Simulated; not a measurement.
# Y4Sb4Ni4Pt, r2SCAN: a self-consistent calculation at fixed positions

Program: an electronic-structure code (development build), plane waves with its own PAW datasets. The cell is a crystal's, with a point defect. It was generated, and needn't be a real material.

## Input

Lengths are in Å, energies in eV and positions fractional. Keys for the starting density, mixing and convergence are left out.

```yaml
crystal:
  lattice:
    - [-0.031641, 0.053097, 6.400779]
    - [6.523118, -0.034718, -0.031641]
    - [3.211021, 6.54686, 3.237666]
  atoms:
    - { symbol: "Y", position: [0.272827, 0.255413, 0.504516] }
    - { symbol: "Y", position: [0.753209, 0.745642, 0.485427] }
    - { symbol: "Y", position: [0.498566, 0.996497, 0.004219] }
    - { symbol: "Y", position: [0.01882, 0.500687, 0.010782] }
    - { symbol: Sb, position: [0.005589, 0.988967, 0.99137] }
    - { symbol: Sb, position: [0.502313, 0.499563, 0.011555] }
    - { symbol: Sb, position: [0.749879, 0.25209, 0.492201] }
    - { symbol: Sb, position: [0.25156, 0.746642, 0.507337] }
    - { symbol: Ni, position: [0.090627, 0.133674, 0.243729], spin: 2.0 }
    - { symbol: Ni, position: [0.611681, 0.636751, 0.241653], spin: 2.0 }
    - { symbol: Ni, position: [0.896474, 0.406816, 0.738822], spin: 2.0 }
    - { symbol: Ni, position: [0.398596, 0.890034, 0.739579], spin: 2.0 }
    - { symbol: Pt, position: [0.393115, 0.425231, 0.696826] }
kpoints:
  mp_grid: { grid: [3, 3, 3], shift: [0.5, 0.5, 0.5] }
magnetization:
  spin_polarized: true
scf:
  occupations: { method: fermi_dirac }
hamiltonian:
  pseudopotentials: { kind: paw }
  xc: r2scan
basis:
  ecutwfc: 500
```

## Result

- Free energy: -77362.5583 eV per cell, -5950.9660 eV per atom (its zero depends on the PAW datasets)
- Energy extrapolated to zero smearing: -77362.5001 eV per cell
- Valence electrons: 194
- k-points at the start of the run: 14
- Spin: collinear, with every site's spin moment under 0.01 μB

Electrons near each atom are the smooth valence density's integral over a sphere (radii in Å: Y 1.40, Sb 1.40, Ni 1.38, Pt 1.40). The spheres may overlap, only waves up to 11 Å⁻¹ are summed, and the values aren't ionic charges.

| Atom | Electrons |
|---|---|
| Y 1 | 9.07 |
| Y 2 | 9.06 |
| Y 3 | 8.89 |
| Y 4 | 8.97 |
| Sb 5 | 13.20 |
| Sb 6 | 13.19 |
| Sb 7 | 13.28 |
| Sb 8 | 13.36 |
| Ni 9 | 17.67 |
| Ni 10 | 17.76 |
| Ni 11 | 17.61 |
| Ni 12 | 17.69 |
| Pt 13 | 17.42 |

Long-wave Fourier components of the smooth valence density, as its integral over the cell times exp(-iG·r), in electrons:

| h k l | d, Å | Re | Im |
|---|---|---|---|
| 0 0 1 | 6.537 | -6.06 | 13.5 |
| 0 1 0 | 5.861 | -15.8 | -4.38 |
| 0 1 1 | 5.812 | 10.8 | -8.94 |
| 1 0 1 | 5.786 | 18.0 | -9.88 |
| 1 0 0 | 5.711 | -12.3 | -9.01 |
| 1 -1 0 | 4.590 | 13.4 | 8.05 |
| 1 1 1 | 4.546 | -14.9 | -9.17 |
| 1 -1 1 | 3.791 | 19.1 | -47.3 |
| 1 1 2 | 3.740 | 18.2 | 48.5 |
| 1 1 0 | 3.725 | 15.2 | -44.8 |
| 1 -1 -1 | 3.723 | 10.7 | 46.9 |
| 0 1 -1 | 3.641 | 0.37 | 13.2 |
| 1 0 2 | 3.630 | -2.13 | 11.9 |
| 0 1 2 | 3.606 | 5.98 | 14.4 |

This state isn't known to be the ground state.
